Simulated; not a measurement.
# Tl2Se4Al2, PBE: a self-consistent calculation at fixed positions

Program: an electronic-structure code (development build), plane waves with its own PAW datasets. The cell is a crystal's, with a point defect. It was generated, and needn't be a real material.

## Input

Lengths are in Å, energies in eV and positions fractional. Keys for the starting density, mixing and convergence are left out.

```yaml
crystal:
  lattice:
    - [0.246656, 0.03503, 6.17059]
    - [4.206784, -4.077673, 3.221321]
    - [3.968468, 4.086013, -2.904237]
  atoms:
    - { symbol: Tl, position: [0.276728, 0.981996, 0.007173] }
    - { symbol: Tl, position: [0.752693, 0.997672, 0.99743] }
    - { symbol: Se, position: [0.660293, 0.489002, 0.829311] }
    - { symbol: Se, position: [0.162779, 0.157489, 0.48725] }
    - { symbol: Al, position: [0.328958, 0.508304, 0.153714] }
    - { symbol: Se, position: [0.843216, 0.832758, 0.505795] }
    - { symbol: Se, position: [0.757362, 0.496121, 0.500226] }
    - { symbol: Al, position: [0.248673, 0.482548, 0.485622] }
kpoints:
  mp_grid: { grid: [4, 3, 3], shift: [0.0, 0.0, 0.0] }
magnetization:
  spin_polarized: false
scf:
  occupations: { method: tetrahedron }
  lower_state_search: "off"
hamiltonian:
  pseudopotentials: { kind: paw }
  xc: pbe
basis:
  ecutwfc: 420
```

## Result

- Free energy: -45839.2653 eV per cell, -5729.9082 eV per atom (its zero depends on the PAW datasets)
- Valence electrons: 96
- k-points at the start of the run: 19
- Spin: not polarised

Electrons near each atom are the smooth valence density's integral over a sphere (radii in Å: Tl 1.40, Se 1.40, Al 1.40). The spheres may overlap, only waves up to 11 Å⁻¹ are summed, and the values aren't ionic charges.

| Atom | Electrons |
|---|---|
| Tl 1 | 11.21 |
| Tl 2 | 11.20 |
| Se 3 | 14.96 |
| Se 4 | 15.00 |
| Al 5 | 1.90 |
| Se 6 | 14.98 |
| Se 7 | 15.07 |
| Al 8 | 2.17 |

Long-wave Fourier components of the smooth valence density, as its integral over the cell times exp(-iG·r), in electrons:

| h k l | d, Å | Re | Im |
|---|---|---|---|
| 0 0 1 | 5.786 | -15.1 | 9.81 |
| 0 1 0 | 5.778 | 4.07 | 0.41 |
| 1 1 0 | 5.111 | -4.06 | -21.8 |
| 1 0 0 | 4.949 | 5.75 | 21.9 |
| 1 1 -1 | 4.897 | 7.27 | 0.85 |
| 1 0 -1 | 4.738 | -7.21 | -0.83 |
| 0 1 -1 | 4.099 | 12.0 | 11.4 |
| 0 1 1 | 4.078 | 11.2 | -9.92 |
| 1 1 1 | 3.251 | 20.3 | 12.5 |
| 1 2 0 | 3.233 | -30.0 | 17.9 |
| 1 0 1 | 3.213 | -27.4 | -11.3 |
| 1 2 -1 | 3.182 | 27.7 | -0.10 |
| 1 -1 0 | 3.112 | 25.4 | -20.6 |
| 1 1 -2 | 3.088 | -23.1 | -10.7 |

This state isn't known to be the ground state.
